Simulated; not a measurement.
# H2TaO3, PBE: a self-consistent calculation at fixed positions

Program: an electronic-structure code (development build), plane waves with its own PAW datasets. The cell is a known structure type with other elements put in, at an estimated volume. It was generated, and needn't be a real material.

## Input

Lengths are in Å, energies in eV and positions fractional. Keys for the starting density, mixing and convergence are left out.

```yaml
crystal:
  lattice:
    - [2.482212, 4.299316, 0.0]
    - [-2.482212, 4.299316, 0.0]
    - [0.0, 0.0, 3.338228]
  atoms:
    - { symbol: H, position: [0.3333, 0.3334, 0.5] }
    - { symbol: H, position: [0.6666, 0.6667, 0.5] }
    - { symbol: Ta, position: [0.0, 0.0, 0.0] }
    - { symbol: O, position: [0.5, 0.5, 0.0] }
    - { symbol: O, position: [0.5, 0.0, 0.0] }
    - { symbol: O, position: [0.0, 0.5, 0.0] }
kpoints:
  mp_grid: { grid: [4, 4, 5], shift: [0.0, 0.0, 0.5] }
magnetization:
  spin_polarized: false
scf:
  occupations: { method: fermi_dirac }
  lower_state_search: "off"
hamiltonian:
  pseudopotentials: { kind: paw }
  xc: pbe
basis:
  ecutwfc: 420
```

## Result

- Free energy: -11654.0686 eV per cell, -1942.3448 eV per atom (its zero depends on the PAW datasets)
- Energy extrapolated to zero smearing: -11653.9681 eV per cell
- Valence electrons: 33
- k-points at the start of the run: 21
- Spin: not polarised

Electrons near each atom are the smooth valence density's integral over a sphere (radii in Å: H 0.66, Ta 1.40, O 0.95). The spheres may overlap, only waves up to 11 Å⁻¹ are summed, and the values aren't ionic charges.

| Atom | Electrons |
|---|---|
| H 1 | 0.32 |
| H 2 | 0.32 |
| Ta 3 | 10.40 |
| O 4 | 5.34 |
| O 5 | 5.34 |
| O 6 | 5.34 |

Long-wave Fourier components of the smooth valence density, as its integral over the cell times exp(-iG·r), in electrons:

| h k l | d, Å | Re | Im |
|---|---|---|---|
| 0 1 0 | 4.299 | 2.85 | 0.00 |
| 1 0 0 | 4.299 | 2.85 | 0.00 |
| 1 1 0 | 4.299 | 2.85 | 0.00 |
| 0 0 1 | 3.338 | 19.9 | 0.00 |
| 0 1 1 | 2.637 | 1.73 | 0.00 |
| 0 1 -1 | 2.637 | 1.73 | 0.00 |
| 1 0 1 | 2.637 | 1.73 | 0.00 |
| 1 0 -1 | 2.637 | 1.73 | 0.00 |
| 1 1 1 | 2.637 | 1.73 | 0.00 |
| 1 1 -1 | 2.637 | 1.73 | 0.00 |
| 1 -1 0 | 2.482 | 2.05 | 0.00 |
| 1 2 0 | 2.482 | 2.05 | 0.00 |
| 2 1 0 | 2.482 | 2.05 | 0.00 |
| 0 2 0 | 2.150 | 13.5 | 0.00 |

This state isn't known to be the ground state.
